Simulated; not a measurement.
# Ni2O10P2, a composed functional: a self-consistent calculation at fixed positions

Program: an electronic-structure code (development build), plane waves with its own PAW datasets. The cell is a known structure type with other elements put in, at an estimated volume. It was generated, and needn't be a real material.

## Input

Lengths are in Å, energies in eV and positions fractional. Keys for the starting density, mixing and convergence are left out.

```yaml
crystal:
  lattice:
    - [6.21369989, 0.0, 0.0]
    - [0.0, 6.21369989, 0.0]
    - [0.0, 0.0, 3.99235446]
  atoms:
    - { symbol: Ni, position: [0.25, 0.25, 0.7824] }
    - { symbol: Ni, position: [0.75, 0.75, 0.2176] }
    - { symbol: O, position: [0.25, 0.25, 0.2077] }
    - { symbol: O, position: [0.75, 0.75, 0.7923] }
    - { symbol: P, position: [0.25, 0.75, 0.5] }
    - { symbol: P, position: [0.75, 0.25, 0.5] }
    - { symbol: O, position: [0.7731, 0.4446, 0.2861] }
    - { symbol: O, position: [0.0554, 0.7731, 0.2861] }
    - { symbol: O, position: [0.7269, 0.0554, 0.2861] }
    - { symbol: O, position: [0.4446, 0.7269, 0.2861] }
    - { symbol: O, position: [0.2269, 0.5554, 0.7139] }
    - { symbol: O, position: [0.9446, 0.2269, 0.7139] }
    - { symbol: O, position: [0.2731, 0.9446, 0.7139] }
    - { symbol: O, position: [0.5554, 0.2731, 0.7139] }
kpoints:
  mp_grid: { grid: [3, 3, 5], shift: [0.5, 0.5, 0.5] }
magnetization:
  spin_polarized: false
scf:
  occupations: { method: fermi_dirac }
  lower_state_search: "off"
hamiltonian:
  pseudopotentials: { kind: paw }
  xc: { exchange: b88, correlation: pbe }
basis:
  ecutwfc: 420
```

## Result

- Free energy: -18886.0061 eV per cell, -1349.0004 eV per atom (its zero depends on the PAW datasets)
- Energy extrapolated to zero smearing: -18885.6685 eV per cell
- Valence electrons: 106
- k-points at the start of the run: 9
- Spin: not polarised

Electrons near each atom are the smooth valence density's integral over a sphere (radii in Å: Ni 1.38, O 0.95, P 1.39). The spheres may overlap, only waves up to 11 Å⁻¹ are summed, and the values aren't ionic charges.

| Atom | Electrons |
|---|---|
| Ni 1 | 18.52 |
| Ni 2 | 18.52 |
| O 3 | 5.46 |
| O 4 | 5.46 |
| P 5 | 10.82 |
| P 6 | 10.82 |
| O 7 | 5.88 |
| O 8 | 5.88 |
| O 9 | 5.88 |
| O 10 | 5.88 |
| O 11 | 5.88 |
| O 12 | 5.88 |
| O 13 | 5.88 |
| O 14 | 5.88 |

Long-wave Fourier components of the smooth valence density, as its integral over the cell times exp(-iG·r), in electrons:

| h k l | d, Å | Re | Im |
|---|---|---|---|
| 1 1 0 | 4.394 | -21.1 | 0.00 |
| 1 -1 0 | 4.394 | 21.1 | 0.00 |
| 0 0 1 | 3.992 | -5.35 | 0.00 |
| 0 1 1 | 3.359 | 30.3 | 0.00 |
| 0 1 -1 | 3.359 | -30.3 | 0.00 |
| 1 0 1 | 3.359 | 30.3 | 0.00 |
| 1 0 -1 | 3.359 | -30.3 | 0.00 |
| 0 2 0 | 3.107 | -42.5 | 0.00 |
| 2 0 0 | 3.107 | -42.5 | 0.00 |
| 1 1 1 | 2.955 | -13.3 | 0.00 |
| 1 1 -1 | 2.955 | -13.3 | 0.00 |
| 1 -1 1 | 2.955 | 13.3 | 0.00 |
| 1 -1 -1 | 2.955 | 13.3 | 0.00 |
| 0 2 1 | 2.452 | -4.39 | 0.00 |

This state isn't known to be the ground state.
